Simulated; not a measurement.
# Ge4Cr4S4, r2SCAN +U: a self-consistent calculation at fixed positions

Program: an electronic-structure code (development build), plane waves with its own PAW datasets. The cell is a known structure type with other elements put in, at an estimated volume. It was generated, and needn't be a real material.

## Input

Lengths are in Å, energies in eV and positions fractional. Keys for the starting density, mixing and convergence are left out.

```yaml
crystal:
  lattice:
    - [3.54933865, 3.54933865, 0.0]
    - [0.0, 3.54933865, 7.86557052]
    - [3.54933865, 0.0, 7.86557052]
  atoms:
    - { symbol: Ge, position: [0.0, 0.0, 0.0] }
    - { symbol: Ge, position: [0.5, 0.5, 0.5] }
    - { symbol: Ge, position: [0.0, 0.5, 0.5] }
    - { symbol: Ge, position: [0.5, 0.0, 0.0] }
    - { symbol: Cr, position: [0.1115, 0.3885, 0.8885], spin: 3.0 }
    - { symbol: Cr, position: [0.6115, 0.8885, 0.3885], spin: -3.0 }
    - { symbol: Cr, position: [0.3885, 0.6115, 0.1115], spin: 3.0 }
    - { symbol: Cr, position: [0.8885, 0.1115, 0.6115], spin: -3.0 }
    - { symbol: S, position: [0.439, 0.061, 0.561] }
    - { symbol: S, position: [0.939, 0.561, 0.061] }
    - { symbol: S, position: [0.061, 0.939, 0.439] }
    - { symbol: S, position: [0.561, 0.439, 0.939] }
kpoints:
  mp_grid: { grid: [4, 4, 4], shift: [0.0, 0.5, 0.5] }
magnetization:
  spin_polarized: true
scf:
  occupations: { method: fermi_dirac }
hamiltonian:
  pseudopotentials: { kind: paw }
  xc: r2scan
  hubbard:
    projectors: all-electron-ortho-atomic
    sites: [{ species: Cr, l: d, u_eff: 1.53 }]
basis:
  ecutwfc: 500
```

## Result

- Free energy: -34364.1744 eV per cell, -2863.6812 eV per atom (its zero depends on the PAW datasets)
- Energy extrapolated to zero smearing: -34364.1191 eV per cell
- Valence electrons: 136
- k-points at the start of the run: 17
- Spin: collinear
- Total spin moment of the cell: about 0.0 μB

Electrons near each atom are the smooth valence density's integral over a sphere (radii in Å: Ge 1.40, Cr 1.40, S 1.32). The spheres may overlap, only waves up to 11 Å⁻¹ are summed, and the values aren't ionic charges. The spin moments are the program's own, from other spheres that don't overlap.

| Atom | Electrons | Spin moment, μB |
|---|---|---|
| Ge 1 | 13.17 | 0.00 |
| Ge 2 | 13.17 | 0.00 |
| Ge 3 | 13.17 | 0.00 |
| Ge 4 | 13.17 | 0.00 |
| Cr 5 | 12.97 | 3.55 |
| Cr 6 | 12.97 | -3.55 |
| Cr 7 | 12.97 | 3.55 |
| Cr 8 | 12.97 | -3.55 |
| S 9 | 5.30 | 0.14 |
| S 10 | 5.30 | -0.14 |
| S 11 | 5.30 | 0.14 |
| S 12 | 5.30 | -0.14 |

Long-wave Fourier components of the smooth valence density, as its integral over the cell times exp(-iG·r), in electrons:

| h k l | d, Å | Re | Im |
|---|---|---|---|
| 0 1 1 | 7.866 | 28.1 | 0.00 |
| 0 2 2 | 3.933 | 3.73 | 0.00 |
| 1 2 1 | 3.235 | 0.00 | 30.4 |
| 1 0 -1 | 3.235 | 0.00 | -30.4 |
| 1 -1 0 | 3.235 | 0.00 | 30.4 |
| 1 1 2 | 3.235 | 0.00 | -30.4 |
| 1 3 2 | 2.635 | 0.00 | -3.22 |
| 1 -2 -1 | 2.635 | 0.00 | -3.22 |
| 1 -1 -2 | 2.635 | 0.00 | 3.22 |
| 1 2 3 | 2.635 | 0.00 | 3.22 |
| 0 3 3 | 2.622 | 57.5 | 0.00 |
| 0 1 -1 | 2.510 | -5.70 | 0.00 |
| 2 1 1 | 2.510 | -5.62 | 0.00 |
| 0 2 0 | 2.391 | 43.2 | 0.00 |

This state isn't known to be the ground state.
